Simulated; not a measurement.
# Mo8Al8B7, a composed functional: a self-consistent calculation at fixed positions

Program: an electronic-structure code (development build), plane waves with its own PAW datasets. The cell is a crystal's, with a point defect. It was generated, and needn't be a real material.

## Input

Lengths are in Å, energies in eV and positions fractional. Keys for the starting density, mixing and convergence are left out.

```yaml
crystal:
  lattice:
    - [6.37596, -0.026604, 0.029126]
    - [1.622948, -6.972408, 0.063529]
    - [3.159851, 0.036603, -6.054069]
  atoms:
    - { symbol: Mo, position: [0.343357, 0.823442, 0.385774] }
    - { symbol: Mo, position: [0.069444, 0.801204, 0.902562] }
    - { symbol: Mo, position: [0.849643, 0.799271, 0.375939] }
    - { symbol: Mo, position: [0.615611, 0.831379, 0.879328] }
    - { symbol: Mo, position: [0.40248, 0.17799, 0.096553] }
    - { symbol: Mo, position: [0.154024, 0.170905, 0.617054] }
    - { symbol: Mo, position: [0.899806, 0.189295, 0.108378] }
    - { symbol: Mo, position: [0.640768, 0.177804, 0.614751] }
    - { symbol: Al, position: [0.458276, 0.382867, 0.37845] }
    - { symbol: Al, position: [0.212143, 0.409995, 0.862712] }
    - { symbol: Al, position: [0.967418, 0.392828, 0.363468] }
    - { symbol: Al, position: [0.716358, 0.373033, 0.888037] }
    - { symbol: Al, position: [0.304203, 0.62688, 0.102468] }
    - { symbol: Al, position: [0.017946, 0.602538, 0.630873] }
    - { symbol: Al, position: [0.761894, 0.62552, 0.127694] }
    - { symbol: Al, position: [0.522583, 0.604524, 0.629909] }
    - { symbol: B, position: [0.03944, 0.065589, 0.386777] }
    - { symbol: B, position: [0.520489, 0.069164, 0.382786] }
    - { symbol: B, position: [0.281984, 0.080081, 0.887686] }
    - { symbol: B, position: [0.800467, 0.03626, 0.876809] }
    - { symbol: B, position: [0.228572, 0.924953, 0.096941] }
    - { symbol: B, position: [0.710662, 0.922773, 0.107485] }
    - { symbol: B, position: [0.452819, 0.905585, 0.626388] }
kpoints:
  mp_grid: { grid: [3, 3, 3], shift: [0.5, 0.0, 0.5] }
magnetization:
  spin_polarized: false
scf:
  occupations: { method: fermi_dirac }
  lower_state_search: "off"
hamiltonian:
  pseudopotentials: { kind: paw }
  xc: { exchange: { rpbe: 0.87, b88: 0.13 }, correlation: pbe }
basis:
  ecutwfc: 420
```

## Result

- Free energy: -45138.6344 eV per cell, -1962.5493 eV per atom (its zero depends on the PAW datasets)
- Energy extrapolated to zero smearing: -45138.5136 eV per cell
- Valence electrons: 157
- k-points at the start of the run: 14
- Spin: not polarised

Electrons near each atom are the smooth valence density's integral over a sphere (radii in Å: Mo 1.40, Al 1.40, B 1.15). The spheres may overlap, only waves up to 11 Å⁻¹ are summed, and the values aren't ionic charges.

| Atom | Electrons |
|---|---|
| Mo 1 | 13.03 |
| Mo 2 | 13.25 |
| Mo 3 | 12.92 |
| Mo 4 | 13.36 |
| Mo 5 | 13.15 |
| Mo 6 | 13.07 |
| Mo 7 | 13.03 |
| Mo 8 | 12.94 |
| Al 9 | 2.62 |
| Al 10 | 2.65 |
| Al 11 | 2.53 |
| Al 12 | 2.69 |
| Al 13 | 2.74 |
| Al 14 | 2.56 |
| Al 15 | 2.95 |
| Al 16 | 2.66 |
| B 17 | 3.00 |
| B 18 | 3.27 |
| B 19 | 3.43 |
| B 20 | 3.46 |
| B 21 | 3.37 |
| B 22 | 3.67 |
| B 23 | 3.23 |

Long-wave Fourier components of the smooth valence density, as the integral over the cell of the density times exp(-iG·r), in electrons:

| h k l | d, Å | Re | Im |
|---|---|---|---|
| 0 1 0 | 6.965 | 43.2 | 0.90 |
| 0 0 1 | 6.068 | 4.76 | -0.50 |
| 1 0 0 | 5.536 | -1.32 | 1.16 |
| 1 0 1 | 5.512 | 3.20 | 0.65 |
| 1 1 0 | 4.869 | -6.40 | 1.54 |
| 1 1 1 | 4.809 | -2.60 | 2.24 |
| 0 1 -1 | 4.612 | -0.21 | 0.27 |
| 0 1 1 | 4.539 | 4.38 | 0.77 |
| 1 -1 1 | 3.958 | 0.11 | 1.12 |
| 1 -1 0 | 3.943 | -1.23 | -2.69 |
| 0 2 0 | 3.482 | -38.6 | -2.82 |
| 1 0 -1 | 3.397 | 3.31 | 3.87 |
| 1 0 2 | 3.380 | -2.18 | 0.83 |
| 1 2 0 | 3.280 | -6.63 | -4.40 |

This state isn't known to be the ground state.
